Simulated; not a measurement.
# HgSe, PBE: a self-consistent calculation at fixed positions

Program: an electronic-structure code (development build), plane waves with its own PAW datasets. The cell is a known structure type with other elements put in, then strained and with its atoms displaced. It was generated, and needn't be a real material.

## Input

Lengths are in Å, energies in eV and positions fractional. Keys for the starting density, mixing and convergence are left out.

```yaml
crystal:
  lattice:
    - [0.013185, 2.9993, 2.996936]
    - [2.99395, 0.00861, 3.00151]
    - [2.983267, 2.993192, 0.019293]
  atoms:
    - { symbol: Hg, position: [0.967114, 0.009656, 0.075431] }
    - { symbol: Se, position: [0.265412, 0.336276, 0.22432] }
kpoints:
  mp_grid: { grid: [5, 5, 5], shift: [0.5, 0.5, 0.5] }
magnetization:
  spin_polarized: false
scf:
  occupations: { method: fermi_dirac }
  lower_state_search: "off"
hamiltonian:
  pseudopotentials: { kind: paw }
  xc: pbe
basis:
  ecutwfc: 420
```

## Result

- Free energy: -19282.4280 eV per cell, -9641.2140 eV per atom (its zero depends on the PAW datasets)
- Energy extrapolated to zero smearing: -19282.4279 eV per cell
- Valence electrons: 36
- k-points at the start of the run: 63
- Spin: not polarised

Electrons near each atom are the smooth valence density's integral over a sphere (radii in Å: Hg 1.40, Se 1.40). The spheres may overlap, only waves up to 11 Å⁻¹ are summed, and the values aren't ionic charges.

| Atom | Electrons |
|---|---|
| Hg 1 | 18.75 |
| Se 2 | 15.29 |

Long-wave Fourier components of the smooth valence density, as its integral over the cell times exp(-iG·r), in electrons:

| h k l | d, Å | Re | Im |
|---|---|---|---|
| 1 1 1 | 3.466 | 18.6 | 6.05 |
| 0 1 0 | 3.453 | 7.70 | -11.0 |
| 1 0 0 | 3.446 | 12.4 | -8.94 |
| 0 0 1 | 3.436 | 14.1 | -17.9 |
| 1 0 1 | 2.992 | 1.17 | -4.00 |
| 1 1 0 | 2.990 | 3.59 | 8.31 |
| 0 1 1 | 2.982 | 0.63 | -2.30 |
| 2 1 1 | 2.120 | 15.4 | -5.47 |
| 1 2 1 | 2.120 | 12.2 | -10.2 |
| 1 1 2 | 2.113 | 13.6 | -8.63 |
| 1 -1 0 | 2.111 | 15.6 | 5.76 |
| 0 1 -1 | 2.110 | 14.0 | -1.84 |
| 1 0 -1 | 2.103 | 14.4 | 3.25 |
| 2 2 1 | 1.809 | 0.12 | -4.20 |

This state isn't known to be the ground state.
